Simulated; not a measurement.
# Fe2Cl2O2, r2SCAN +U: a self-consistent calculation at fixed positions

Program: an electronic-structure code (development build), plane waves with its own PAW datasets. The cell matches entry 2106381 of the Crystallography Open Database, at 1.033 times its volume per atom.

## Input

Lengths are in Å, energies in eV and positions fractional. Keys for the starting density, mixing and convergence are left out.

```yaml
crystal:
  lattice:
    - [3.821558, 0.0, 0.0]
    - [0.0, 8.00404, 0.0]
    - [0.0, 0.0, 3.338303]
  atoms:
    - { symbol: Fe, position: [0.25, 0.11568, 0.75] }
    - { symbol: Fe, position: [0.75, 0.88432, 0.25] }
    - { symbol: Cl, position: [0.25, 0.33003, 0.25] }
    - { symbol: Cl, position: [0.75, 0.66997, 0.75] }
    - { symbol: O, position: [0.25, 0.95168, 0.25] }
    - { symbol: O, position: [0.75, 0.04832, 0.75] }
kpoints:
  mp_grid: { grid: [5, 3, 5], shift: [0.0, 0.5, 0.5] }
magnetization:
  spin_polarized: true
  magnetic_field: 249.32
scf:
  occupations: { method: fermi_dirac }
hamiltonian:
  pseudopotentials: { kind: paw }
  xc: r2scan
  hubbard:
    projectors: all-electron-ortho-atomic
    sites: [{ species: Fe, l: d, u_eff: 3.01 }]
basis:
  ecutwfc: 500
```

## Result

- Free energy: -12277.0740 eV per cell, -2046.1790 eV per atom (its zero depends on the PAW datasets)
- Energy extrapolated to zero smearing: -12277.0740 eV per cell
- Valence electrons: 58
- k-points at the start of the run: 38 (the crystal's symmetry wasn't imposed)
- Spin: collinear
- Total spin moment of the cell: about 10.0 μB

Electrons near each atom are the smooth valence density's integral over a sphere (radii in Å: Fe 1.40, Cl 1.28, O 0.95). The spheres may overlap, only waves up to 11 Å⁻¹ are summed, and the values aren't ionic charges. The spin moments are the program's own, from other spheres that don't overlap.

| Atom | Electrons | Spin moment, μB |
|---|---|---|
| Fe 1 | 15.39 | 3.97 |
| Fe 2 | 15.39 | 3.97 |
| Cl 3 | 6.25 | 0.19 |
| Cl 4 | 6.25 | 0.19 |
| O 5 | 5.76 | 0.41 |
| O 6 | 5.76 | 0.41 |

Long-wave Fourier components of the smooth valence density, as its integral over the cell times exp(-iG·r), in electrons:

| h k l | d, Å | Re | Im |
|---|---|---|---|
| 0 1 0 | 8.004 | 27.2 | 0.00 |
| 0 2 0 | 4.002 | 6.28 | 0.00 |
| 1 1 0 | 3.449 | -20.1 | 0.00 |
| 1 -1 0 | 3.449 | 20.1 | 0.00 |
| 0 1 1 | 3.081 | 11.2 | 0.00 |
| 0 1 -1 | 3.081 | -11.2 | 0.00 |
| 1 2 0 | 2.764 | -11.1 | 0.00 |
| 1 -2 0 | 2.764 | 11.1 | 0.00 |
| 0 3 0 | 2.668 | -0.98 | 0.00 |
| 0 2 1 | 2.563 | 29.2 | 0.00 |
| 0 2 -1 | 2.563 | -29.2 | 0.00 |
| 1 0 1 | 2.514 | 6.87 | 0.00 |
| 1 0 -1 | 2.514 | -6.87 | 0.00 |
| 1 1 1 | 2.399 | 9.40 | 0.00 |

This state isn't known to be the ground state.
